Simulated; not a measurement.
# Ba2O6MnCo, a composed functional: a self-consistent calculation at fixed positions

Program: an electronic-structure code (development build), plane waves with its own PAW datasets. The cell is a known structure type with other elements put in, then strained and with its atoms displaced. It was generated, and needn't be a real material.

## Input

Lengths are in Å, energies in eV and positions fractional. Keys for the starting density, mixing and convergence are left out.

```yaml
crystal:
  lattice:
    - [0.060748, 4.092722, 4.132156]
    - [4.137968, 0.01684, 4.176063]
    - [4.125919, 4.12458, 0.028889]
  atoms:
    - { symbol: Ba, position: [0.258884, 0.249482, 0.25581] }
    - { symbol: Ba, position: [0.755299, 0.760653, 0.743997] }
    - { symbol: O, position: [0.741072, 0.248149, 0.257717] }
    - { symbol: O, position: [0.241605, 0.756086, 0.24298] }
    - { symbol: O, position: [0.234365, 0.74855, 0.764241] }
    - { symbol: O, position: [0.764137, 0.241762, 0.744705] }
    - { symbol: O, position: [0.253034, 0.243733, 0.759602] }
    - { symbol: O, position: [0.753027, 0.74571, 0.249397] }
    - { symbol: Mn, position: [0.99842, 0.994762, 0.009065] }
    - { symbol: Co, position: [0.50802, 0.500121, 0.501808] }
kpoints:
  mp_grid: { grid: [4, 4, 4], shift: [0.0, 0.0, 0.0] }
magnetization:
  spin_polarized: false
scf:
  occupations: { method: tetrahedron }
  lower_state_search: "off"
hamiltonian:
  pseudopotentials: { kind: paw }
  xc: { exchange: rpbe, correlation: lda }
basis:
  ecutwfc: 420
```

## Result

- Free energy: -24601.5848 eV per cell, -2460.1585 eV per atom (its zero depends on the PAW datasets)
- Valence electrons: 88
- k-points at the start of the run: 36
- Spin: not polarised

Electrons near each atom are the smooth valence density's integral over a sphere (radii in Å: Ba 1.40, O 0.95, Mn 1.40, Co 1.39). The spheres may overlap, only waves up to 11 Å⁻¹ are summed, and the values aren't ionic charges.

| Atom | Electrons |
|---|---|
| Ba 1 | 7.40 |
| Ba 2 | 7.40 |
| O 3 | 5.60 |
| O 4 | 5.60 |
| O 5 | 5.60 |
| O 6 | 5.60 |
| O 7 | 5.58 |
| O 8 | 5.61 |
| Mn 9 | 14.73 |
| Co 10 | 16.55 |

Long-wave Fourier components of the smooth valence density, as its integral over the cell times exp(-iG·r), in electrons:

| h k l | d, Å | Re | Im |
|---|---|---|---|
| 1 1 1 | 4.791 | -1.91 | 0.74 |
| 0 1 0 | 4.764 | -1.16 | 0.39 |
| 0 0 1 | 4.747 | -2.01 | -0.55 |
| 1 0 0 | 4.697 | -1.29 | 0.87 |
| 1 1 0 | 4.139 | 25.5 | 1.27 |
| 0 1 1 | 4.101 | 25.5 | 1.03 |
| 1 0 1 | 4.100 | 25.6 | -1.58 |
| 1 2 1 | 2.939 | 20.0 | -1.44 |
| 0 1 -1 | 2.918 | 19.9 | 1.27 |
| 1 1 2 | 2.917 | 19.9 | -2.64 |
| 2 1 1 | 2.907 | 19.8 | -1.16 |
| 1 0 -1 | 2.888 | 19.8 | -1.98 |
| 1 -1 0 | 2.882 | 19.8 | -1.76 |
| 2 2 1 | 2.504 | -1.62 | 1.53 |

This state isn't known to be the ground state.
